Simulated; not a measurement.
# Ag2CdSnTe4, PBE: a self-consistent calculation at fixed positions

Program: an electronic-structure code (development build), plane waves with its own PAW datasets. The cell is a known structure type with other elements put in, then strained and with its atoms displaced. It was generated, and needn't be a real material.

## Input

Lengths are in Å, energies in eV and positions fractional. Keys for the starting density, mixing and convergence are left out.

```yaml
crystal:
  lattice:
    - [-4.272732, 3.858996, 3.455658]
    - [4.224328, -3.943971, 3.49835]
    - [4.203097, 3.874336, -3.554855]
  atoms:
    - { symbol: Ag, position: [0.495975, 0.0103, 0.544248] }
    - { symbol: Ag, position: [0.065573, 0.606127, 0.521337] }
    - { symbol: Cd, position: [0.532251, 0.507067, 0.00759] }
    - { symbol: Sn, position: [0.991632, 0.970745, 0.994556] }
    - { symbol: Te, position: [0.37988, 0.401802, 0.322636] }
    - { symbol: Te, position: [0.543443, 0.963152, 0.973207] }
    - { symbol: Te, position: [0.151915, 0.095124, 0.70595] }
    - { symbol: Te, position: [0.960176, 0.587074, 0.034009] }
kpoints:
  mp_grid: { grid: [4, 4, 3], shift: [0.0, 0.0, 0.5] }
magnetization:
  spin_polarized: false
scf:
  occupations: { method: fermi_dirac }
  lower_state_search: "off"
hamiltonian:
  pseudopotentials: { kind: paw }
  xc: pbe
basis:
  ecutwfc: 420
```

## Result

- Free energy: -57376.7498 eV per cell, -7172.0937 eV per atom (its zero depends on the PAW datasets)
- Energy extrapolated to zero smearing: -57376.7335 eV per cell
- Valence electrons: 136
- k-points at the start of the run: 26
- Spin: not polarised

Electrons near each atom are the smooth valence density's integral over a sphere (radii in Å: Ag 1.40, Cd 1.40, Sn 1.40, Te 1.40). The spheres may overlap, only waves up to 11 Å⁻¹ are summed, and the values aren't ionic charges.

| Atom | Electrons |
|---|---|
| Ag 1 | 17.86 |
| Ag 2 | 17.88 |
| Cd 3 | 19.03 |
| Sn 4 | 12.49 |
| Te 5 | 14.23 |
| Te 6 | 14.07 |
| Te 7 | 14.33 |
| Te 8 | 14.22 |

Long-wave Fourier components of the smooth valence density, as its integral over the cell times exp(-iG·r), in electrons:

| h k l | d, Å | Re | Im |
|---|---|---|---|
| 1 -1 0 | 5.747 | 0.86 | -16.0 |
| 0 0 1 | 5.647 | 13.3 | 6.65 |
| 1 0 -1 | 5.399 | -6.07 | 14.9 |
| 0 1 0 | 5.326 | -0.92 | 6.78 |
| 0 1 -1 | 5.235 | -5.79 | -19.7 |
| 1 0 0 | 5.106 | -8.85 | -15.7 |
| 1 -1 -1 | 4.213 | 25.0 | 5.45 |
| 1 -1 1 | 3.865 | 30.9 | -7.10 |
| 1 1 -1 | 3.476 | 3.42 | -5.97 |
| 2 -1 -1 | 3.285 | -1.25 | -22.1 |
| 1 -2 0 | 3.284 | -15.4 | 31.4 |
| 1 0 -2 | 3.280 | -5.32 | 24.4 |
| 0 1 1 | 3.215 | -5.40 | 28.1 |
| 1 -2 1 | 3.175 | -2.83 | 17.6 |

This state isn't known to be the ground state.
